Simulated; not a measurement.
# FeSi2S4, r2SCAN0: a self-consistent calculation at fixed positions

Program: an electronic-structure code (development build), plane waves with its own PAW datasets. The cell is a known structure type with other elements put in, then strained and with its atoms displaced. It was generated, and needn't be a real material.

## Input

Lengths are in Å, energies in eV and positions fractional. Keys for the starting density, mixing and convergence are left out.

```yaml
crystal:
  lattice:
    - [3.727129, 0.008698, -0.001867]
    - [-1.856032, 3.198914, 0.000696]
    - [-0.006161, -0.000907, 12.192858]
  atoms:
    - { symbol: Fe, position: [0.001451, 0.028566, 0.503656] }
    - { symbol: Si, position: [0.355929, 0.721061, 0.204611] }
    - { symbol: Si, position: [0.632116, 0.240401, 0.781743] }
    - { symbol: S, position: [0.318768, 0.638116, 0.873505] }
    - { symbol: S, position: [0.64043, 0.333651, 0.127165] }
    - { symbol: S, position: [0.326763, 0.673042, 0.390765] }
    - { symbol: S, position: [0.680668, 0.333373, 0.60628] }
kpoints:
  mp_grid: { grid: [4, 4, 1], shift: [0, 0, 0] }
magnetization:
  spin_polarized: false
scf:
  occupations: { method: fermi_dirac }
hamiltonian:
  pseudopotentials: { kind: paw }
  xc: r2scan0
basis:
  ecutwfc: 500
```

## Result

The hybrid ran on the mesh above. Its free energy and density were then corrected to a 6×6×2 mesh, by adding the change that an r2SCAN run showed between the two meshes.

- Free energy: -9382.9936 eV per cell, -1340.4277 eV per atom (its zero depends on the PAW datasets)
- Valence electrons: 48
- k-points at the start of the run: 10
- Spin: not polarised

Electrons near each atom are the smooth valence density's integral over a sphere (radii in Å: Fe 1.40, Si 1.40, S 1.32). The spheres may overlap, only waves up to 11 Å⁻¹ are summed, and the values aren't ionic charges.

| Atom | Electrons |
|---|---|
| Fe 1 | 15.31 |
| Si 2 | 3.36 |
| Si 3 | 3.34 |
| S 4 | 5.28 |
| S 5 | 5.37 |
| S 6 | 5.37 |
| S 7 | 5.48 |

Long-wave Fourier components of the smooth valence density, as its integral over the cell times exp(-iG·r), in electrons:

| h k l | d, Å | Re | Im |
|---|---|---|---|
| 0 0 1 | 12.193 | -14.8 | 0.33 |
| 0 0 2 | 6.096 | 11.5 | -0.99 |
| 0 0 3 | 4.064 | -17.5 | 0.69 |
| 1 0 0 | 3.228 | 4.61 | -0.50 |
| 1 -1 0 | 3.215 | 4.37 | 2.03 |
| 0 1 0 | 3.203 | 5.41 | -2.40 |
| 1 0 -1 | 3.121 | -10.7 | -1.04 |
| 1 0 1 | 3.120 | -13.4 | 0.40 |
| 1 -1 -1 | 3.109 | -11.4 | -1.94 |
| 1 -1 1 | 3.108 | -10.3 | -1.94 |
| 0 1 -1 | 3.098 | -13.4 | 1.79 |
| 0 1 1 | 3.098 | -9.63 | 2.16 |
| 0 0 4 | 3.048 | 2.08 | -1.02 |
| 1 0 -2 | 2.854 | 4.18 | 0.02 |

This state isn't known to be the ground state.
